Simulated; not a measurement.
# KSe, r2SCAN: a self-consistent calculation at fixed positions

Program: an electronic-structure code (development build), plane waves with its own PAW datasets. The cell is a known structure type with other elements put in, at an estimated volume. It was generated, and needn't be a real material.

## Input

Lengths are in Å, energies in eV and positions fractional. Keys for the starting density, mixing and convergence are left out.

```yaml
crystal:
  lattice:
    - [0.0, 3.119973, 3.119973]
    - [3.119973, 0.0, 3.119973]
    - [3.119973, 3.119973, 0.0]
  atoms:
    - { symbol: K, position: [0.0, 0.0, 0.0] }
    - { symbol: Se, position: [0.5, 0.5, 0.5] }
kpoints:
  mp_grid: { grid: [5, 5, 5], shift: [0.0, 0.0, 0.0] }
magnetization:
  spin_polarized: false
scf:
  occupations: { method: fermi_dirac, width: 0.0119 }
  lower_state_search: "off"
hamiltonian:
  pseudopotentials: { kind: paw }
  xc: r2scan
basis:
  ecutwfc: 500
```

## Result

- Free energy: -7021.5340 eV per cell, -3510.7670 eV per atom (its zero depends on the PAW datasets)
- Energy extrapolated to zero smearing: -7021.5321 eV per cell
- Valence electrons: 25
- k-points at the start of the run: 10
- Spin: not polarised

Electrons near each atom are the smooth valence density's integral over a sphere (radii in Å: K 1.40, Se 1.40). The spheres may overlap, only waves up to 11 Å⁻¹ are summed, and the values aren't ionic charges.

| Atom | Electrons |
|---|---|
| K 1 | 7.92 |
| Se 2 | 14.84 |

Long-wave Fourier components of the smooth valence density, as the integral over the cell of the density times exp(-iG·r), in electrons:

| h k l | d, Å | Re | Im |
|---|---|---|---|
| 0 1 0 | 3.603 | -6.28 | 0.00 |
| 1 0 0 | 3.603 | -6.28 | 0.00 |
| 0 0 1 | 3.603 | -6.28 | 0.00 |
| 1 1 1 | 3.603 | -6.28 | 0.00 |
| 0 1 1 | 3.120 | 16.4 | 0.00 |
| 1 0 1 | 3.120 | 16.4 | 0.00 |
| 1 1 0 | 3.120 | 16.4 | 0.00 |
| 0 1 -1 | 2.206 | 12.0 | 0.00 |
| 1 0 -1 | 2.206 | 12.0 | 0.00 |
| 1 1 2 | 2.206 | 12.0 | 0.00 |
| 1 2 1 | 2.206 | 12.0 | 0.00 |
| 1 -1 0 | 2.206 | 12.0 | 0.00 |
| 2 1 1 | 2.206 | 12.0 | 0.00 |
| 0 2 1 | 1.881 | -4.67 | 0.00 |

This state isn't known to be the ground state.
